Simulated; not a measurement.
# Dy2Si4Sn4, r2SCAN: a self-consistent calculation at fixed positions

Program: an electronic-structure code (development build), plane waves with its own PAW datasets. The cell is a known structure type with other elements put in, at an estimated volume. It was generated, and needn't be a real material.

## Input

Lengths are in Å, energies in eV and positions fractional. Keys for the starting density, mixing and convergence are left out.

```yaml
crystal:
  lattice:
    - [6.706724, 0.0, 0.0]
    - [0.0, 6.706724, 0.0]
    - [0.0, 0.0, 4.464539]
  atoms:
    - { symbol: Dy, position: [0.0, 0.0, 0.0] }
    - { symbol: Dy, position: [0.5, 0.5, 0.0] }
    - { symbol: Si, position: [0.3633, 0.8633, 0.5] }
    - { symbol: Si, position: [0.1367, 0.3633, 0.5] }
    - { symbol: Si, position: [0.6367, 0.1367, 0.5] }
    - { symbol: Si, position: [0.8633, 0.6367, 0.5] }
    - { symbol: Sn, position: [0.1636, 0.6636, 0.5] }
    - { symbol: Sn, position: [0.3364, 0.1636, 0.5] }
    - { symbol: Sn, position: [0.8364, 0.3364, 0.5] }
    - { symbol: Sn, position: [0.6636, 0.8364, 0.5] }
kpoints:
  mp_grid: { grid: [3, 3, 4], shift: [0.0, 0.0, 0.5] }
magnetization:
  spin_polarized: false
scf:
  occupations: { method: fermi_dirac, width: 0.1464 }
  lower_state_search: standard
hamiltonian:
  pseudopotentials: { kind: paw }
  xc: r2scan
basis:
  ecutwfc: 500
```

## Result

- Free energy: -47900.3255 eV per cell, -4790.0325 eV per atom (its zero depends on the PAW datasets)
- Energy extrapolated to zero smearing: -47899.7516 eV per cell
- Valence electrons: 112
- k-points at the start of the run: 18 (the crystal's symmetry wasn't imposed)
- Spin: not polarised

Electrons near each atom are the smooth valence density's integral over a sphere (radii in Å: Dy 1.40, Si 1.40, Sn 1.40). The spheres may overlap, only waves up to 11 Å⁻¹ are summed, and the values aren't ionic charges.

| Atom | Electrons |
|---|---|
| Dy 1 | 17.87 |
| Dy 2 | 17.87 |
| Si 3 | 5.64 |
| Si 4 | 5.64 |
| Si 5 | 5.64 |
| Si 6 | 5.64 |
| Sn 7 | 13.78 |
| Sn 8 | 13.78 |
| Sn 9 | 13.78 |
| Sn 10 | 13.78 |

Long-wave Fourier components of the smooth valence density, as its integral over the cell times exp(-iG·r), in electrons:

| h k l | d, Å | Re | Im |
|---|---|---|---|
| 1 1 0 | 4.742 | 16.1 | 0.00 |
| 1 -1 0 | 4.742 | 16.1 | 0.00 |
| 0 0 1 | 4.465 | -20.5 | 0.00 |
| 0 2 0 | 3.353 | 9.56 | 0.00 |
| 2 0 0 | 3.353 | 9.56 | 0.00 |
| 1 1 1 | 3.251 | 38.4 | 0.00 |
| 1 1 -1 | 3.251 | 38.4 | 0.00 |
| 1 -1 1 | 3.251 | 38.4 | 0.00 |
| 1 -1 -1 | 3.251 | 38.4 | 0.00 |
| 1 2 0 | 2.999 | -21.2 | 0.00 |
| 1 -2 0 | 2.999 | 21.2 | 0.00 |
| 2 1 0 | 2.999 | 21.2 | 0.00 |
| 2 -1 0 | 2.999 | -21.2 | 0.00 |
| 0 2 1 | 2.681 | 37.7 | 0.00 |

This state isn't known to be the ground state.
